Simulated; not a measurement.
# Sc5Pd4Si6, revPBE: a self-consistent calculation at fixed positions

Program: an electronic-structure code (development build), plane waves with its own PAW datasets. The cell is strained, with displaced atoms. It was generated, and needn't be a real material.

## Input

Lengths are in Å, energies in eV and positions fractional. Keys for the starting density, mixing and convergence are left out.

```yaml
crystal:
  lattice:
    - [-1.972393, 4.672743, 6.471637]
    - [3.890486, -0.032456, 0.006922]
    - [1.895187, 4.732785, -6.538132]
  atoms:
    - { symbol: Sc, position: [0.012174, 0.034311, 0.998614] }
    - { symbol: Sc, position: [0.269801, 0.291102, 0.733379] }
    - { symbol: Sc, position: [0.769755, 0.751778, 0.293925] }
    - { symbol: Sc, position: [0.64064, 0.517926, 0.639518] }
    - { symbol: Sc, position: [0.33664, 0.53055, 0.337309] }
    - { symbol: Pd, position: [0.458802, 0.179991, 0.10818] }
    - { symbol: Pd, position: [0.901057, 0.189679, 0.543026] }
    - { symbol: Pd, position: [0.527995, 0.83819, 0.89671] }
    - { symbol: Pd, position: [0.126289, 0.956224, 0.402998] }
    - { symbol: Si, position: [0.717978, 0.426141, 0.024451] }
    - { symbol: Si, position: [0.996087, 0.358549, 0.277531] }
    - { symbol: Si, position: [0.260475, 0.682078, 0.959448] }
    - { symbol: Si, position: [0.042795, 0.669576, 0.741965] }
    - { symbol: Si, position: [0.389923, 0.861954, 0.58972] }
    - { symbol: Si, position: [0.595378, 0.084672, 0.398588] }
kpoints:
  mp_grid: { grid: [3, 5, 3], shift: [0.5, 0.5, 0.0] }
magnetization:
  spin_polarized: false
scf:
  occupations: { method: fermi_dirac }
  lower_state_search: "off"
hamiltonian:
  pseudopotentials: { kind: paw }
  xc: revpbe
basis:
  ecutwfc: 420
```

## Result

- Free energy: -42444.8712 eV per cell, -2829.6581 eV per atom (its zero depends on the PAW datasets)
- Energy extrapolated to zero smearing: -42444.7890 eV per cell
- Valence electrons: 151
- k-points at the start of the run: 23
- Spin: not polarised

Electrons near each atom are the smooth valence density's integral over a sphere (radii in Å: Sc 1.40, Pd 1.40, Si 1.40). The spheres may overlap, only waves up to 11 Å⁻¹ are summed, and the values aren't ionic charges.

| Atom | Electrons |
|---|---|
| Sc 1 | 9.44 |
| Sc 2 | 9.95 |
| Sc 3 | 9.84 |
| Sc 4 | 9.67 |
| Sc 5 | 9.86 |
| Pd 6 | 17.69 |
| Pd 7 | 17.61 |
| Pd 8 | 17.71 |
| Pd 9 | 17.99 |
| Si 10 | 3.63 |
| Si 11 | 4.39 |
| Si 12 | 4.03 |
| Si 13 | 3.80 |
| Si 14 | 4.06 |
| Si 15 | 3.99 |

Long-wave Fourier components of the smooth valence density, as its integral over the cell times exp(-iG·r), in electrons:

| h k l | d, Å | Re | Im |
|---|---|---|---|
| 0 0 1 | 7.674 | -8.60 | -5.79 |
| 1 0 0 | 7.572 | -8.56 | -6.24 |
| 1 0 -1 | 6.508 | -25.4 | 2.14 |
| 1 0 1 | 4.702 | -30.8 | -7.58 |
| 1 0 -2 | 3.961 | -1.40 | 0.45 |
| 2 0 -1 | 3.918 | 17.7 | -3.70 |
| 0 0 2 | 3.837 | 12.8 | 8.42 |
| 2 0 0 | 3.786 | 17.4 | 1.93 |
| 0 1 0 | 3.731 | 19.7 | -7.16 |
| 1 -1 -1 | 3.724 | 8.76 | 0.23 |
| 1 -1 0 | 3.616 | 17.9 | 3.24 |
| 0 1 1 | 3.574 | 7.58 | -1.66 |
| 2 0 -2 | 3.254 | 6.96 | 5.58 |
| 0 1 -1 | 3.172 | 4.72 | 10.7 |

This state isn't known to be the ground state.
